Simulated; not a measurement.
# C4Si4Nd2, PBE: a self-consistent calculation at fixed positions

Program: an electronic-structure code (development build), plane waves with its own PAW datasets. The cell is a known structure type with other elements put in, at an estimated volume. It was generated, and needn't be a real material.

## Input

Lengths are in Å, energies in eV and positions fractional. Keys for the starting density, mixing and convergence are left out.

```yaml
crystal:
  lattice:
    - [5.82263, 0.0, 0.0]
    - [0.0, 5.82263, 0.0]
    - [0.0, 0.0, 4.074456]
  atoms:
    - { symbol: C, position: [0.161, 0.661, 0.5] }
    - { symbol: C, position: [0.339, 0.161, 0.5] }
    - { symbol: C, position: [0.839, 0.339, 0.5] }
    - { symbol: C, position: [0.661, 0.839, 0.5] }
    - { symbol: Si, position: [0.361, 0.861, 0.5] }
    - { symbol: Si, position: [0.139, 0.361, 0.5] }
    - { symbol: Si, position: [0.639, 0.139, 0.5] }
    - { symbol: Si, position: [0.861, 0.639, 0.5] }
    - { symbol: Nd, position: [0.0, 0.0, 0.0] }
    - { symbol: Nd, position: [0.5, 0.5, 0.0] }
kpoints:
  mp_grid: { grid: [3, 3, 5], shift: [0.0, 0.0, 0.5] }
magnetization:
  spin_polarized: false
scf:
  occupations: { method: fermi_dirac }
  lower_state_search: "off"
hamiltonian:
  pseudopotentials: { kind: paw }
  xc: pbe
basis:
  ecutwfc: 420
```

## Result

- Free energy: -18202.0748 eV per cell, -1820.2075 eV per atom (its zero depends on the PAW datasets)
- Energy extrapolated to zero smearing: -18201.5665 eV per cell
- Valence electrons: 60
- k-points at the start of the run: 9
- Spin: not polarised

Electrons near each atom are the smooth valence density's integral over a sphere (radii in Å: C 1.06, Si 1.40, Nd 1.40). The spheres may overlap, only waves up to 11 Å⁻¹ are summed, and the values aren't ionic charges.

| Atom | Electrons |
|---|---|
| C 1 | 4.41 |
| C 2 | 4.41 |
| C 3 | 4.41 |
| C 4 | 4.41 |
| Si 5 | 5.29 |
| Si 6 | 5.29 |
| Si 7 | 5.29 |
| Si 8 | 5.29 |
| Nd 9 | 11.67 |
| Nd 10 | 11.67 |

Long-wave Fourier components of the smooth valence density, as its integral over the cell times exp(-iG·r), in electrons:

| h k l | d, Å | Re | Im |
|---|---|---|---|
| 1 1 0 | 4.117 | 11.1 | 0.00 |
| 1 -1 0 | 4.117 | 11.1 | 0.00 |
| 0 0 1 | 4.074 | -2.13 | 0.00 |
| 0 2 0 | 2.911 | 7.68 | 0.00 |
| 2 0 0 | 2.911 | 7.68 | 0.00 |
| 1 1 1 | 2.896 | 16.8 | 0.00 |
| 1 1 -1 | 2.896 | 16.8 | 0.00 |
| 1 -1 1 | 2.896 | 16.8 | 0.00 |
| 1 -1 -1 | 2.896 | 16.8 | 0.00 |
| 1 2 0 | 2.604 | -4.36 | 0.00 |
| 1 -2 0 | 2.604 | 4.36 | 0.00 |
| 2 1 0 | 2.604 | 4.36 | 0.00 |
| 2 -1 0 | 2.604 | -4.36 | 0.00 |
| 0 2 1 | 2.369 | 12.7 | 0.00 |

This state isn't known to be the ground state.
